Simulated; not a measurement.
# Mn6Se6, PBE: a self-consistent calculation at fixed positions

Program: an electronic-structure code (development build), plane waves with its own PAW datasets. The cell is a slab in vacuum. It was generated, and needn't be a real material.

## Input

Lengths are in Å, energies in eV and positions fractional. Keys for the starting density, mixing and convergence are left out.

```yaml
crystal:
  lattice:
    - [3.911231, 0.0, 0.0]
    - [-1.988257, 3.341228, 0.0]
    - [0.0, 0.0, 34.54124502]
  atoms:
    - { symbol: Mn, position: [0.070626, 0.030859, 0.24608262] }
    - { symbol: Mn, position: [0.436757, 0.515659, 0.33299017] }
    - { symbol: Mn, position: [0.84671, 0.304544, 0.43657403] }
    - { symbol: Mn, position: [0.129843, 0.939589, 0.51687158] }
    - { symbol: Mn, position: [0.571672, 0.731912, 0.62925979] }
    - { symbol: Mn, position: [0.895504, 0.441932, 0.71374246] }
    - { symbol: Se, position: [0.726924, 0.112905, 0.29760481] }
    - { symbol: Se, position: [0.191743, 0.084221, 0.39542631] }
    - { symbol: Se, position: [0.425446, 0.551319, 0.47660952] }
    - { symbol: Se, position: [0.798504, 0.273169, 0.56709459] }
    - { symbol: Se, position: [0.236008, 0.016784, 0.66773627] }
    - { symbol: Se, position: [0.546002, 0.646245, 0.75391738] }
kpoints:
  mp_grid: { grid: [5, 5, 1], shift: [0.0, 0.0, 0.0] }
magnetization:
  spin_polarized: false
scf:
  occupations: { method: gaussian, width: 0.0421 }
  lower_state_search: "off"
hamiltonian:
  pseudopotentials: { kind: paw }
  xc: pbe
efield:
  axis: 3
  dipole_correction: true
  amplitude: -0.265
basis:
  ecutwfc: 420
```

## Result

- Free energy: -56195.9572 eV per cell, -4682.9964 eV per atom (its zero depends on the PAW datasets)
- Energy extrapolated to zero smearing: -56195.9329 eV per cell
- Valence electrons: 186
- k-points at the start of the run: 13
- Spin: not polarised

Electrons near each atom are the smooth valence density's integral over a sphere (radii in Å: Mn 1.40, Se 1.40). The spheres may overlap, only waves up to 11 Å⁻¹ are summed, and the values aren't ionic charges.

| Atom | Electrons |
|---|---|
| Mn 1 | 13.91 |
| Mn 2 | 14.18 |
| Mn 3 | 14.31 |
| Mn 4 | 14.05 |
| Mn 5 | 14.02 |
| Mn 6 | 14.23 |
| Se 7 | 15.11 |
| Se 8 | 14.97 |
| Se 9 | 15.10 |
| Se 10 | 14.80 |
| Se 11 | 15.05 |
| Se 12 | 14.86 |

Long-wave Fourier components of the smooth valence density, as its integral over the cell times exp(-iG·r), in electrons:

| h k l | d, Å | Re | Im |
|---|---|---|---|
| 0 0 1 | 34.541 | -105 | 2.34 |
| 0 0 2 | 17.271 | -18.8 | 2.44 |
| 0 0 3 | 11.514 | 28.4 | -8.47 |
| 0 0 4 | 8.635 | 25.4 | 8.53 |
| 0 0 5 | 6.908 | -25.2 | -6.68 |
| 0 0 6 | 5.757 | -8.75 | 7.50 |
| 0 0 7 | 4.934 | 7.66 | -4.85 |
| 0 0 8 | 4.318 | 5.73 | -6.20 |
| 0 0 9 | 3.838 | 6.52 | 15.6 |
| 0 0 10 | 3.454 | -12.1 | -9.38 |
| 1 -1 0 | 3.390 | 17.8 | 7.35 |
| 1 -1 1 | 3.374 | 3.36 | -13.7 |
| 1 -1 -1 | 3.374 | -10.5 | 10.9 |
| 1 0 0 | 3.361 | -2.05 | 1.79 |

This state isn't known to be the ground state.
